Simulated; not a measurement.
# IrMn3N, r2SCAN: a self-consistent calculation at fixed positions

Program: an electronic-structure code (development build), plane waves with its own PAW datasets. The cell is a slab in vacuum. It was generated, and needn't be a real material.

## Input

Lengths are in Å, energies in eV and positions fractional. Keys for the starting density, mixing and convergence are left out.

```yaml
crystal:
  lattice:
    - [5.601335, 0.0, 0.0]
    - [0.070988, 3.908977, 0.0]
    - [0.0, 0.0, 9.831223]
  atoms:
    - { symbol: Ir, position: [0.114611, 0.994988, 0.0674] }
    - { symbol: Mn, position: [0.866359, 0.524559, 0.203435] }
    - { symbol: Mn, position: [0.359321, 0.505786, 0.196112] }
    - { symbol: Mn, position: [0.62932, 0.011349, 0.073068] }
    - { symbol: "N", position: [0.630913, 0.481552, 0.066625] }
kpoints:
  mp_grid: { grid: [3, 5, 1], shift: [0.0, 0.0, 0.0] }
magnetization:
  spin_polarized: false
scf:
  occupations: { method: fermi_dirac }
  lower_state_search: "off"
hamiltonian:
  pseudopotentials: { kind: paw }
  xc: r2scan
basis:
  ecutwfc: 500
```

## Result

- Free energy: -24035.5081 eV per cell, -4807.1016 eV per atom (its zero depends on the PAW datasets)
- Energy extrapolated to zero smearing: -24035.3471 eV per cell
- Valence electrons: 67
- k-points at the start of the run: 8
- Spin: not polarised

Electrons near each atom are the smooth valence density's integral over a sphere (radii in Å: Ir 1.40, Mn 1.40, N 1.02). The spheres may overlap, only waves up to 11 Å⁻¹ are summed, and the values aren't ionic charges.

| Atom | Electrons |
|---|---|
| Ir 1 | 15.64 |
| Mn 2 | 14.45 |
| Mn 3 | 14.31 |
| Mn 4 | 14.73 |
| N 5 | 4.90 |

Long-wave Fourier components of the smooth valence density, as its integral over the cell times exp(-iG·r), in electrons:

| h k l | d, Å | Re | Im |
|---|---|---|---|
| 0 0 1 | 9.831 | 41.0 | -42.3 |
| 1 0 0 | 5.600 | -0.93 | 3.04 |
| 0 0 2 | 4.916 | -0.93 | -39.2 |
| 1 0 1 | 4.866 | 0.11 | 2.76 |
| 1 0 -1 | 4.866 | -2.85 | 2.07 |
| 0 1 0 | 3.909 | -3.35 | 1.34 |
| 1 0 2 | 3.694 | 0.56 | 3.42 |
| 1 0 -2 | 3.694 | -3.44 | -0.18 |
| 0 1 1 | 3.632 | 11.8 | 12.9 |
| 0 1 -1 | 3.632 | 8.46 | -13.2 |
| 0 0 3 | 3.277 | -11.8 | -11.9 |
| 1 1 0 | 3.233 | 2.93 | 0.51 |
| 1 -1 0 | 3.178 | 2.55 | -3.26 |
| 1 1 1 | 3.071 | 4.63 | -0.02 |

This state isn't known to be the ground state.
